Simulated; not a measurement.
# Cd4As2O6Cl4, PBEsol: a self-consistent calculation at fixed positions

Program: an electronic-structure code (development build), plane waves with its own PAW datasets. The cell is a known structure type with other elements put in, at an estimated volume. It was generated, and needn't be a real material.

## Input

Lengths are in Å, energies in eV and positions fractional. Keys for the starting density, mixing and convergence are left out.

```yaml
crystal:
  lattice:
    - [6.232807, 0.0, 0.0]
    - [0.0, 5.372271, 0.0]
    - [-0.108816, 0.0, 9.03546]
  atoms:
    - { symbol: Cd, position: [0.28878, 0.25, 0.44178] }
    - { symbol: Cd, position: [0.71122, 0.75, 0.55822] }
    - { symbol: Cd, position: [0.52952, 0.25, 0.8391] }
    - { symbol: Cd, position: [0.47048, 0.75, 0.1609] }
    - { symbol: As, position: [0.7734, 0.25, 0.3127] }
    - { symbol: As, position: [0.2266, 0.75, 0.6873] }
    - { symbol: O, position: [0.7415, 0.25, 0.121] }
    - { symbol: O, position: [0.2585, 0.75, 0.879] }
    - { symbol: O, position: [0.5955, 0.0144, 0.3519] }
    - { symbol: O, position: [0.4045, 0.5144, 0.6481] }
    - { symbol: O, position: [0.4045, 0.9856, 0.6481] }
    - { symbol: O, position: [0.5955, 0.4856, 0.3519] }
    - { symbol: Cl, position: [0.2403, 0.25, 0.0987] }
    - { symbol: Cl, position: [0.7597, 0.75, 0.9013] }
    - { symbol: Cl, position: [0.8862, 0.25, 0.6587] }
    - { symbol: Cl, position: [0.1138, 0.75, 0.3413] }
kpoints:
  mp_grid: { grid: [3, 4, 2], shift: [0.5, 0.0, 0.0] }
magnetization:
  spin_polarized: false
scf:
  occupations: { method: fermi_dirac }
  lower_state_search: "off"
hamiltonian:
  pseudopotentials: { kind: paw }
  xc: pbesol
total_charge: 1
basis:
  ecutwfc: 420
```

## Result

- Free energy: -49973.5420 eV per cell, -3123.3464 eV per atom (its zero depends on the PAW datasets)
- Energy extrapolated to zero smearing: -49973.3982 eV per cell
- Valence electrons: 173
- k-points at the start of the run: 12
- Spin: not polarised

Electrons near each atom are the smooth valence density's integral over a sphere (radii in Å: Cd 1.40, As 1.40, O 0.95, Cl 1.28). The spheres may overlap, only waves up to 11 Å⁻¹ are summed, and the values aren't ionic charges.

| Atom | Electrons |
|---|---|
| Cd 1 | 18.38 |
| Cd 2 | 18.38 |
| Cd 3 | 18.33 |
| Cd 4 | 18.33 |
| As 5 | 15.60 |
| As 6 | 15.60 |
| O 7 | 5.51 |
| O 8 | 5.51 |
| O 9 | 5.68 |
| O 10 | 5.68 |
| O 11 | 5.68 |
| O 12 | 5.68 |
| Cl 13 | 5.98 |
| Cl 14 | 5.98 |
| Cl 15 | 6.07 |
| Cl 16 | 6.07 |

Long-wave Fourier components of the smooth valence density, as its integral over the cell times exp(-iG·r), in electrons:

| h k l | d, Å | Re | Im |
|---|---|---|---|
| 0 0 1 | 9.036 | -27.9 | 0.00 |
| 1 0 0 | 6.232 | -49.2 | 0.00 |
| 1 0 -1 | 5.159 | -15.7 | 0.00 |
| 1 0 1 | 5.102 | 5.86 | 0.00 |
| 0 1 1 | 4.618 | -12.5 | 0.00 |
| 0 1 -1 | 4.618 | 12.5 | 0.00 |
| 0 0 2 | 4.518 | -13.2 | 0.00 |
| 1 1 0 | 4.069 | 6.13 | 0.00 |
| 1 -1 0 | 4.069 | -6.13 | 0.00 |
| 1 1 -1 | 3.721 | 36.7 | 0.00 |
| 1 -1 -1 | 3.721 | -36.7 | 0.00 |
| 1 1 1 | 3.699 | -0.51 | 0.00 |
| 1 -1 1 | 3.699 | 0.51 | 0.00 |
| 1 0 -2 | 3.679 | 12.2 | 0.00 |

This state isn't known to be the ground state.
